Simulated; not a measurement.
# Ca4V2O6, r2SCAN +U: a self-consistent calculation at fixed positions

Program: an electronic-structure code (development build), plane waves with its own PAW datasets. The cell is a known structure type with other elements put in, at an estimated volume. It was generated, and needn't be a real material.

## Input

Lengths are in Å, energies in eV and positions fractional. Keys for the starting density, mixing and convergence are left out.

```yaml
crystal:
  lattice:
    - [6.19683966, 1.91337991, 1.65009398]
    - [0.0, -3.82675983, 0.0]
    - [-6.19683966, -1.91337991, 4.95028195]
  atoms:
    - { symbol: Ca, position: [0.475, 0.15, 0.175] }
    - { symbol: Ca, position: [0.975, 0.15, 0.675] }
    - { symbol: Ca, position: [0.025, 0.85, 0.325] }
    - { symbol: Ca, position: [0.525, 0.85, 0.825] }
    - { symbol: V, position: [0.0, 0.5, 0.0], spin: 2.0 }
    - { symbol: V, position: [0.5, 0.5, 0.5], spin: -2.0 }
    - { symbol: O, position: [0.26, 0.34, 0.58] }
    - { symbol: O, position: [0.76, 0.34, 0.08] }
    - { symbol: O, position: [0.24, 0.66, 0.92] }
    - { symbol: O, position: [0.74, 0.66, 0.42] }
    - { symbol: O, position: [0.0, 0.0, 0.0] }
    - { symbol: O, position: [0.5, 0.0, 0.5] }
kpoints:
  mp_grid: { grid: [4, 5, 3], shift: [0.5, 0.5, 0.0] }
magnetization:
  spin_polarized: true
scf:
  occupations: { method: fermi_dirac }
hamiltonian:
  pseudopotentials: { kind: paw }
  xc: r2scan
  hubbard:
    projectors: all-electron-ortho-atomic
    sites: [{ species: V, l: d, u_eff: 1.97 }]
basis:
  ecutwfc: 500
```

## Result

- Free energy: -16547.9971 eV per cell, -1378.9998 eV per atom (its zero depends on the PAW datasets)
- Energy extrapolated to zero smearing: -16547.9900 eV per cell
- Valence electrons: 102
- k-points at the start of the run: 30
- Spin: collinear
- Total spin moment of the cell: about 0.0 μB

Electrons near each atom are the smooth valence density's integral over a sphere (radii in Å: Ca 1.40, V 1.40, O 0.95). The spheres may overlap, only waves up to 11 Å⁻¹ are summed, and the values aren't ionic charges. The spin moments are the program's own, from other spheres that don't overlap.

| Atom | Electrons | Spin moment, μB |
|---|---|---|
| Ca 1 | 8.55 | 0.00 |
| Ca 2 | 8.55 | 0.00 |
| Ca 3 | 8.55 | 0.00 |
| Ca 4 | 8.55 | 0.00 |
| V 5 | 12.91 | 1.68 |
| V 6 | 12.91 | -1.68 |
| O 7 | 5.72 | 0.01 |
| O 8 | 5.72 | -0.01 |
| O 9 | 5.72 | -0.01 |
| O 10 | 5.72 | 0.01 |
| O 11 | 5.84 | -0.03 |
| O 12 | 5.84 | 0.03 |

Long-wave Fourier components of the smooth valence density, as its integral over the cell times exp(-iG·r), in electrons:

| h k l | d, Å | Re | Im |
|---|---|---|---|
| 1 0 -1 | 6.197 | 14.2 | 0.00 |
| 0 1 0 | 3.656 | -4.37 | 0.00 |
| 1 -1 -1 | 3.656 | -4.37 | 0.00 |
| 0 0 2 | 3.189 | 22.8 | 0.00 |
| 1 0 1 | 3.189 | 22.8 | 0.00 |
| 2 0 -2 | 3.098 | -4.23 | 0.00 |
| 1 1 -1 | 2.807 | -10.0 | 0.00 |
| 2 -1 -2 | 2.807 | -10.0 | 0.00 |
| 1 0 -3 | 2.579 | 25.4 | 0.00 |
| 2 0 0 | 2.579 | 25.4 | 0.00 |
| 0 1 2 | 2.499 | -41.3 | 0.00 |
| 1 -1 1 | 2.499 | -41.3 | 0.00 |
| 0 1 -2 | 2.318 | 5.70 | 0.00 |
| 1 -1 -3 | 2.318 | 5.70 | 0.00 |

This state isn't known to be the ground state.
